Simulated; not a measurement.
# Sr2Ag2Sn2, PBE0: a self-consistent calculation at fixed positions

Program: an electronic-structure code (development build), plane waves with its own PAW datasets. The cell is a known structure type with other elements put in, then strained and with its atoms displaced. It was generated, and needn't be a real material.

## Input

Lengths are in Å, energies in eV and positions fractional. Keys for the starting density, mixing and convergence are left out.

```yaml
crystal:
  lattice:
    - [4.821687, 0.023687, 0.055064]
    - [-2.390329, 4.167894, -0.016393]
    - [0.095764, 0.022369, 8.475657]
  atoms:
    - { symbol: Sr, position: [0.0582, 0.057719, 0.00249] }
    - { symbol: Sr, position: [0.96075, 0.966488, 0.502328] }
    - { symbol: Ag, position: [0.353818, 0.660192, 0.247415] }
    - { symbol: Ag, position: [0.657638, 0.330939, 0.721601] }
    - { symbol: Sn, position: [0.398318, 0.675628, 0.744936] }
    - { symbol: Sn, position: [0.744226, 0.363155, 0.263508] }
kpoints:
  mp_grid: { grid: [3, 3, 1], shift: [0, 0, 0] }
magnetization:
  spin_polarized: false
scf:
  occupations: { method: fermi_dirac }
hamiltonian:
  pseudopotentials: { kind: paw }
  xc: pbe0
basis:
  ecutwfc: 420
```

## Result

The hybrid ran on the mesh above. Its free energy and density were then corrected to a 4×4×2 mesh, by adding the change that a PBE run showed between the two meshes.

- Free energy: -34336.9084 eV per cell, -5722.8181 eV per atom (its zero depends on the PAW datasets)
- Valence electrons: 86
- k-points at the start of the run: 5
- Spin: not polarised

Electrons near each atom are the smooth valence density's integral over a sphere (radii in Å: Sr 1.40, Ag 1.40, Sn 1.40). The spheres may overlap, only waves up to 11 Å⁻¹ are summed, and the values aren't ionic charges.

| Atom | Electrons |
|---|---|
| Sr 1 | 7.98 |
| Sr 2 | 8.04 |
| Ag 3 | 18.15 |
| Ag 4 | 18.16 |
| Sn 5 | 12.34 |
| Sn 6 | 12.32 |

Long-wave Fourier components of the smooth valence density, as its integral over the cell times exp(-iG·r), in electrons:

| h k l | d, Å | Re | Im |
|---|---|---|---|
| 0 0 1 | 8.474 | -4.43 | -0.28 |
| 0 0 2 | 4.237 | -37.6 | -5.14 |
| 1 0 0 | 4.194 | -14.2 | 4.09 |
| 0 1 0 | 4.179 | -14.9 | 0.05 |
| 1 -1 0 | 4.159 | -9.09 | 4.16 |
| 1 0 1 | 3.792 | -6.79 | -13.0 |
| 1 -1 1 | 3.759 | 11.9 | 6.38 |
| 0 1 1 | 3.756 | 10.3 | 2.29 |
| 0 1 -1 | 3.741 | -7.19 | -3.16 |
| 1 0 -1 | 3.726 | 9.45 | -0.01 |
| 1 -1 -1 | 3.708 | -8.41 | -1.26 |
| 1 0 2 | 3.014 | 31.5 | -0.77 |
| 1 -1 2 | 2.993 | 24.1 | -2.78 |
| 0 1 2 | 2.983 | 28.0 | -0.76 |

This state isn't known to be the ground state.
